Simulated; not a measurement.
# NaF2, PBE: a self-consistent calculation at fixed positions

Program: an electronic-structure code (development build), plane waves with its own PAW datasets. The cell is a crystal's, with a point defect. It was generated, and needn't be a real material.

## Input

Lengths are in Å, energies in eV and positions fractional. Keys for the starting density, mixing and convergence are left out.

```yaml
crystal:
  lattice:
    - [-5.041979, 2.606127, 2.527796]
    - [2.482324, -0.029842, 2.480307]
    - [2.485128, 2.56705, -0.032646]
  atoms:
    - { symbol: Na, position: [0.49751, 0.491538, 0.460366] }
    - { symbol: F, position: [0.217654, 0.74644, 0.699098] }
    - { symbol: F, position: [0.728862, 0.17557, 0.19024] }
kpoints:
  mp_grid: { grid: [3, 6, 6], shift: [0.0, 0.5, 0.5] }
magnetization:
  spin_polarized: false
scf:
  occupations: { method: fermi_dirac }
  lower_state_search: "off"
hamiltonian:
  pseudopotentials: { kind: paw }
  xc: pbe
basis:
  ecutwfc: 420
```

## Result

- Free energy: -3101.6916 eV per cell, -1033.8972 eV per atom (its zero depends on the PAW datasets)
- Energy extrapolated to zero smearing: -3101.5514 eV per cell
- Valence electrons: 23
- k-points at the start of the run: 54
- Spin: not polarised

Electrons near each atom are the smooth valence density's integral over a sphere (radii in Å: Na 1.40, F 0.96). The spheres may overlap, only waves up to 11 Å⁻¹ are summed, and the values aren't ionic charges.

| Atom | Electrons |
|---|---|
| Na 1 | 8.19 |
| F 2 | 6.44 |
| F 3 | 6.49 |

Long-wave Fourier components of the smooth valence density, as its integral over the cell times exp(-iG·r), in electrons:

| h k l | d, Å | Re | Im |
|---|---|---|---|
| 1 0 0 | 5.877 | -7.40 | -0.01 |
| 0 0 1 | 3.099 | -6.22 | -1.58 |
| 0 1 0 | 3.022 | -4.30 | 0.21 |
| 1 -1 -1 | 2.999 | -9.18 | 3.11 |
| 2 0 0 | 2.938 | -3.48 | -3.32 |
| 1 0 -1 | 2.932 | -4.08 | 0.38 |
| 1 -1 0 | 2.926 | -3.72 | 0.56 |
| 0 1 1 | 2.881 | -2.23 | -3.79 |
| 1 0 1 | 2.584 | 14.6 | 6.50 |
| 2 -1 -1 | 2.502 | 14.8 | -3.98 |
| 1 1 0 | 2.500 | 14.8 | 4.21 |
| 2 -1 0 | 2.343 | -8.49 | -0.12 |
| 2 0 -1 | 2.315 | -6.56 | 1.26 |
| 1 1 1 | 2.308 | -4.14 | -0.48 |

This state isn't known to be the ground state.
